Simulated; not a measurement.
# Hg2Ce2Cs2Se6, PBE: a self-consistent calculation at fixed positions

Program: an electronic-structure code (development build), plane waves with its own PAW datasets. The cell matches entry 4313797 of the Crystallography Open Database, at 1.032 times its volume per atom.

## Input

Lengths are in Å, energies in eV and positions fractional. Keys for the starting density, mixing and convergence are left out.

```yaml
crystal:
  lattice:
    - [4.418347, 0.0, 0.0]
    - [2.209173, -7.966647, 0.0]
    - [0.0, 0.0, -11.436826]
  atoms:
    - { symbol: Hg, position: [0.45588, 0.08824, 0.75] }
    - { symbol: Hg, position: [0.54412, 0.91176, 0.25] }
    - { symbol: Ce, position: [0.0, 0.0, 0.0] }
    - { symbol: Ce, position: [0.0, 0.0, 0.5] }
    - { symbol: Cs, position: [0.74296, 0.51408, 0.75] }
    - { symbol: Cs, position: [0.25704, 0.48592, 0.25] }
    - { symbol: Se, position: [0.37457, 0.25086, 0.94952] }
    - { symbol: Se, position: [0.62543, 0.74914, 0.44952] }
    - { symbol: Se, position: [0.62543, 0.74914, 0.05048] }
    - { symbol: Se, position: [0.37457, 0.25086, 0.55048] }
    - { symbol: Se, position: [0.06201, 0.87598, 0.75] }
    - { symbol: Se, position: [0.93799, 0.12402, 0.25] }
kpoints:
  mp_grid: { grid: [4, 3, 2], shift: [0.0, 0.0, 0.0] }
magnetization:
  spin_polarized: false
scf:
  occupations: { method: fermi_dirac, width: 0.0104 }
  lower_state_search: "off"
hamiltonian:
  pseudopotentials: { kind: paw }
  xc: pbe
basis:
  ecutwfc: 420
```

## Result

- Free energy: -84948.2525 eV per cell, -7079.0210 eV per atom (its zero depends on the PAW datasets)
- Energy extrapolated to zero smearing: -84948.2420 eV per cell
- Valence electrons: 178
- k-points at the start of the run: 14
- Spin: not polarised

Electrons near each atom are the smooth valence density's integral over a sphere (radii in Å: Hg 1.40, Ce 1.40, Cs 1.40, Se 1.40). The spheres may overlap, only waves up to 11 Å⁻¹ are summed, and the values aren't ionic charges.

| Atom | Electrons |
|---|---|
| Hg 1 | 18.61 |
| Hg 2 | 18.61 |
| Ce 3 | 9.26 |
| Ce 4 | 9.26 |
| Cs 5 | 6.69 |
| Cs 6 | 6.69 |
| Se 7 | 15.03 |
| Se 8 | 15.03 |
| Se 9 | 15.03 |
| Se 10 | 15.03 |
| Se 11 | 15.04 |
| Se 12 | 15.04 |

Long-wave Fourier components of the smooth valence density, as its integral over the cell times exp(-iG·r), in electrons:

| h k l | d, Å | Re | Im |
|---|---|---|---|
| 0 1 0 | 7.967 | 58.1 | 0.00 |
| 0 1 1 | 6.537 | 15.3 | 0.00 |
| 0 1 -1 | 6.537 | -15.3 | 0.00 |
| 0 0 2 | 5.718 | -12.1 | 0.00 |
| 0 1 2 | 4.646 | -20.7 | 0.00 |
| 0 1 -2 | 4.646 | -20.7 | 0.00 |
| 1 0 0 | 4.258 | -29.0 | 0.00 |
| 1 1 0 | 4.258 | -29.0 | 0.00 |
| 1 0 1 | 3.990 | 19.9 | 0.00 |
| 1 0 -1 | 3.990 | -19.9 | 0.00 |
| 1 1 1 | 3.990 | -19.9 | 0.00 |
| 1 1 -1 | 3.990 | 19.9 | 0.00 |
| 0 2 0 | 3.983 | -14.8 | 0.00 |
| 0 2 1 | 3.762 | 2.56 | 0.00 |

This state isn't known to be the ground state.
